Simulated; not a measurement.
# Mg2H4, a composed functional: a self-consistent calculation at fixed positions

Program: an electronic-structure code (development build), plane waves with its own PAW datasets. The cell is strained, with displaced atoms. It was generated, and needn't be a real material.

## Input

Lengths are in Å, energies in eV and positions fractional. Keys for the starting density, mixing and convergence are left out.

```yaml
crystal:
  lattice:
    - [4.661001, -0.037923, 0.028787]
    - [-0.037923, 4.634737, 0.014773]
    - [0.019061, 0.009782, 3.078885]
  atoms:
    - { symbol: Mg, position: [0.005144, 0.997472, 0.922] }
    - { symbol: Mg, position: [0.508333, 0.52986, 0.45012] }
    - { symbol: H, position: [0.279997, 0.343432, 0.951107] }
    - { symbol: H, position: [0.195547, 0.837777, 0.456154] }
    - { symbol: H, position: [0.676201, 0.717657, 0.065876] }
    - { symbol: H, position: [0.785504, 0.195704, 0.475319] }
kpoints:
  mp_grid: { grid: [3, 3, 4], shift: [0, 0, 0] }
magnetization:
  spin_polarized: false
scf:
  occupations: { method: cold, width: 0.0609 }
hamiltonian:
  pseudopotentials: { kind: paw }
  xc: { preset: r2scan0, exx: 0.099 }
basis:
  ecutwfc: 500
```

## Result

The hybrid ran on the mesh above. Its free energy and density were then corrected to a 4×4×6 mesh, by adding the change that an r2SCAN run showed between the two meshes.

- Free energy: -3917.5342 eV per cell, -652.9224 eV per atom (its zero depends on the PAW datasets)
- Valence electrons: 24
- k-points at the start of the run: 19
- Spin: not polarised

Electrons near each atom are the smooth valence density's integral over a sphere (radii in Å: Mg 1.40, H 0.66). The spheres may overlap, only waves up to 11 Å⁻¹ are summed, and the values aren't ionic charges.

| Atom | Electrons |
|---|---|
| Mg 1 | 8.93 |
| Mg 2 | 9.01 |
| H 3 | 0.68 |
| H 4 | 0.70 |
| H 5 | 0.72 |
| H 6 | 0.68 |

Long-wave Fourier components of the smooth valence density, as its integral over the cell times exp(-iG·r), in electrons:

| h k l | d, Å | Re | Im |
|---|---|---|---|
| 1 0 0 | 4.660 | -0.07 | 0.12 |
| 0 1 0 | 4.634 | 0.24 | 1.68 |
| 1 -1 0 | 3.313 | 15.0 | 0.97 |
| 1 1 0 | 3.260 | 14.8 | -1.87 |
| 0 0 1 | 3.079 | -0.56 | 0.71 |
| 1 0 1 | 2.584 | 11.9 | 4.55 |
| 0 1 1 | 2.572 | 11.7 | 4.02 |
| 0 1 -1 | 2.557 | 9.90 | -5.81 |
| 1 0 -1 | 2.554 | 10.5 | -5.72 |
| 2 0 0 | 2.330 | 10.6 | -1.49 |
| 0 2 0 | 2.317 | 10.6 | -1.63 |
| 1 -1 1 | 2.260 | 1.92 | 0.56 |
| 1 1 1 | 2.253 | -3.06 | 2.31 |
| 1 -1 -1 | 2.251 | 1.30 | -1.66 |

This state isn't known to be the ground state.
